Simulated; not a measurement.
# Ca2ZnN2, a composed functional: a self-consistent calculation at fixed positions

Program: an electronic-structure code (development build), plane waves with its own PAW datasets. The cell is a known structure type with other elements put in, at an estimated volume. It was generated, and needn't be a real material.

## Input

Lengths are in Å, energies in eV and positions fractional. Keys for the starting density, mixing and convergence are left out.

```yaml
crystal:
  lattice:
    - [0.0, 3.799156, 0.0]
    - [3.799156, 0.0, 0.0]
    - [1.899578, 1.899578, -5.972782]
  atoms:
    - { symbol: Ca, position: [0.3443, 0.3443, 0.3114] }
    - { symbol: Ca, position: [0.6557, 0.6557, 0.6886] }
    - { symbol: Zn, position: [0.0, 0.0, 0.0] }
    - { symbol: "N", position: [0.1411, 0.1411, 0.7178] }
    - { symbol: "N", position: [0.8589, 0.8589, 0.2822] }
kpoints:
  mp_grid: { grid: [3, 3, 2], shift: [0, 0, 0] }
magnetization:
  spin_polarized: false
scf:
  occupations: { method: methfessel_paxton, width: 0.2321 }
hamiltonian:
  pseudopotentials: { kind: paw }
  xc:
    exchange: pbe
    correlation: pbe
    exx: { coeff: 0.179, omega: 0.163 }
basis:
  ecutwfc: 420
```

## Result

The hybrid ran on the mesh above. Its free energy and density were then corrected to a 5×5×3 mesh, by adding the change that a PBE run showed between the two meshes.

- Free energy: -7724.1439 eV per cell, -1544.8288 eV per atom (its zero depends on the PAW datasets)
- Valence electrons: 42
- k-points at the start of the run: 8
- Spin: not polarised

Electrons near each atom are the smooth valence density's integral over a sphere (radii in Å: Ca 1.40, Zn 1.40, N 1.02). The spheres may overlap, only waves up to 11 Å⁻¹ are summed, and the values aren't ionic charges.

| Atom | Electrons |
|---|---|
| Ca 1 | 8.43 |
| Ca 2 | 8.43 |
| Zn 3 | 12.80 |
| N 4 | 4.91 |
| N 5 | 4.91 |

Long-wave Fourier components of the smooth valence density, as the integral over the cell of the density times exp(-iG·r), in electrons:

| h k l | d, Å | Re | Im |
|---|---|---|---|
| 0 0 1 | 5.973 | 2.49 | 0.00 |
| 0 1 0 | 3.620 | 7.19 | 0.00 |
| 0 1 1 | 3.620 | 7.19 | 0.00 |
| 1 0 0 | 3.620 | 7.19 | 0.00 |
| 1 0 1 | 3.620 | 7.19 | 0.00 |
| 0 0 2 | 2.986 | -6.39 | 0.00 |
| 0 1 2 | 2.749 | 12.5 | 0.00 |
| 0 1 -1 | 2.749 | 12.5 | 0.00 |
| 1 0 2 | 2.749 | 12.5 | 0.00 |
| 1 0 -1 | 2.749 | 12.5 | 0.00 |
| 1 1 1 | 2.686 | 24.3 | 0.00 |
| 1 -1 0 | 2.686 | 24.3 | 0.00 |
| 1 1 0 | 2.450 | 2.69 | 0.00 |
| 1 1 2 | 2.450 | 2.69 | 0.00 |

This state isn't known to be the ground state.
